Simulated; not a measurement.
# Nd2, a composed functional: a self-consistent calculation at fixed positions

Program: an electronic-structure code (development build), plane waves with its own PAW datasets. The cell is a known structure type with other elements put in, at an estimated volume. It was generated, and needn't be a real material.

## Input

Lengths are in Å, energies in eV and positions fractional. Keys for the starting density, mixing and convergence are left out.

```yaml
crystal:
  lattice:
    - [2.932321, 2.932321, 5.864642]
    - [-2.932321, 2.932321, 0.0]
    - [2.932321, 2.932321, 0.0]
  atoms:
    - { symbol: Nd, position: [0.0, 0.0, 0.0], spin: 3.0 }
    - { symbol: Nd, position: [0.5, 0.5, 0.0], spin: 3.0 }
kpoints:
  mp_grid: { grid: [3, 4, 5], shift: [0.0, 0.0, 0.5] }
magnetization:
  spin_polarized: true
scf:
  occupations: { method: methfessel_paxton, width: 0.0976 }
hamiltonian:
  pseudopotentials: { kind: paw }
  xc: { exchange: r2scan, correlation: pbesol }
basis:
  ecutwfc: 500
```

## Result

- Free energy: -14711.1443 eV per cell, -7355.5721 eV per atom (its zero depends on the PAW datasets)
- Energy extrapolated to zero smearing: -14711.1445 eV per cell
- Valence electrons: 28
- k-points at the start of the run: 31 (the crystal's symmetry wasn't imposed)
- Spin: collinear
- Total spin moment of the cell: about 8.1 μB

Electrons near each atom are the smooth valence density's integral over a sphere (radii in Å: Nd 1.40). The spheres may overlap, only waves up to 11 Å⁻¹ are summed, and the values aren't ionic charges. The spin moments are the program's own, from other spheres that don't overlap.

| Atom | Electrons | Spin moment, μB |
|---|---|---|
| Nd 1 | 11.45 | 3.89 |
| Nd 2 | 11.45 | 3.89 |

Long-wave Fourier components of the smooth valence density, as its integral over the cell times exp(-iG·r), in electrons:

| h k l | d, Å | Re | Im |
|---|---|---|---|
| 2 0 1 | 3.386 | 14.9 | 0.00 |
| 0 0 1 | 3.386 | 15.0 | 0.00 |
| 1 1 0 | 3.386 | 14.9 | 0.00 |
| 1 -1 0 | 3.386 | 14.9 | 0.00 |
| 1 1 1 | 2.932 | 12.9 | 0.00 |
| 1 -1 1 | 2.932 | 12.9 | 0.00 |
| 2 0 0 | 2.932 | 12.9 | 0.00 |
| 0 2 0 | 2.074 | 7.36 | 0.00 |
| 1 1 -1 | 2.074 | 7.36 | 0.00 |
| 1 -1 -1 | 2.074 | 7.36 | 0.00 |
| 2 0 2 | 2.074 | 7.36 | 0.00 |
| 3 1 1 | 2.074 | 7.36 | 0.00 |
| 3 -1 1 | 2.074 | 7.36 | 0.00 |
| 0 2 -1 | 1.768 | 4.60 | 0.00 |

This state isn't known to be the ground state. An open f shell has many self-consistent states, and a run often ends in a higher one.
